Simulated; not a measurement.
# Mn2Sb2S4Br2, revPBE: a self-consistent calculation at fixed positions

Program: an electronic-structure code (development build), plane waves with its own PAW datasets. The cell is strained, with displaced atoms. It was generated, and needn't be a real material.

## Input

Lengths are in Å, energies in eV and positions fractional. Keys for the starting density, mixing and convergence are left out.

```yaml
crystal:
  lattice:
    - [-0.001679, 3.791752, -0.054589]
    - [6.350968, -1.898638, 0.018181]
    - [0.181481, 0.13578, -9.31516]
  atoms:
    - { symbol: Mn, position: [0.009674, 0.99895, 0.498419] }
    - { symbol: Sb, position: [0.290269, 0.581883, 0.809949] }
    - { symbol: Sb, position: [0.711663, 0.419255, 0.191534] }
    - { symbol: S, position: [0.919705, 0.845776, 0.755456] }
    - { symbol: S, position: [0.06866, 0.150096, 0.250628] }
    - { symbol: Br, position: [0.363875, 0.735878, 0.430168] }
    - { symbol: Br, position: [0.63689, 0.267281, 0.56334] }
    - { symbol: S, position: [0.366441, 0.723928, 0.047633] }
    - { symbol: S, position: [0.636724, 0.26973, 0.948509] }
    - { symbol: Mn, position: [0.993058, 0.988735, 0.997022] }
kpoints:
  mp_grid: { grid: [5, 3, 2], shift: [0.5, 0.5, 0.5] }
magnetization:
  spin_polarized: false
scf:
  occupations: { method: fermi_dirac }
  lower_state_search: "off"
hamiltonian:
  pseudopotentials: { kind: paw }
  xc: revpbe
basis:
  ecutwfc: 420
```

## Result

- Free energy: -29980.0503 eV per cell, -2998.0050 eV per atom (its zero depends on the PAW datasets)
- Energy extrapolated to zero smearing: -29979.8220 eV per cell
- Valence electrons: 98
- k-points at the start of the run: 15
- Spin: not polarised

Electrons near each atom are the smooth valence density's integral over a sphere (radii in Å: Mn 1.40, Sb 1.40, S 1.32, Br 1.40). The spheres may overlap, only waves up to 11 Å⁻¹ are summed, and the values aren't ionic charges.

| Atom | Electrons |
|---|---|
| Mn 1 | 14.17 |
| Sb 2 | 13.01 |
| Sb 3 | 12.96 |
| S 4 | 5.35 |
| S 5 | 5.31 |
| Br 6 | 6.07 |
| Br 7 | 6.06 |
| S 8 | 5.35 |
| S 9 | 5.30 |
| Mn 10 | 14.18 |

Long-wave Fourier components of the smooth valence density, as its integral over the cell times exp(-iG·r), in electrons:

| h k l | d, Å | Re | Im |
|---|---|---|---|
| 0 0 1 | 9.312 | 9.08 | -0.04 |
| 0 1 0 | 6.349 | 7.90 | 1.17 |
| 0 1 1 | 5.298 | -19.4 | 1.25 |
| 0 1 -1 | 5.195 | 3.54 | 1.05 |
| 0 0 2 | 4.656 | 13.2 | 1.66 |
| 0 1 2 | 3.793 | 22.3 | 1.56 |
| 0 1 -2 | 3.718 | 39.7 | -0.10 |
| 1 -1 0 | 3.634 | 14.0 | -0.84 |
| 1 0 0 | 3.631 | 14.6 | 0.11 |
| 1 0 1 | 3.422 | 9.68 | 1.09 |
| 1 -1 1 | 3.410 | -12.1 | 0.93 |
| 1 -1 -1 | 3.360 | 9.73 | 0.45 |
| 1 0 -1 | 3.345 | -12.3 | 1.17 |
| 0 2 0 | 3.174 | 17.3 | 1.45 |

This state isn't known to be the ground state.
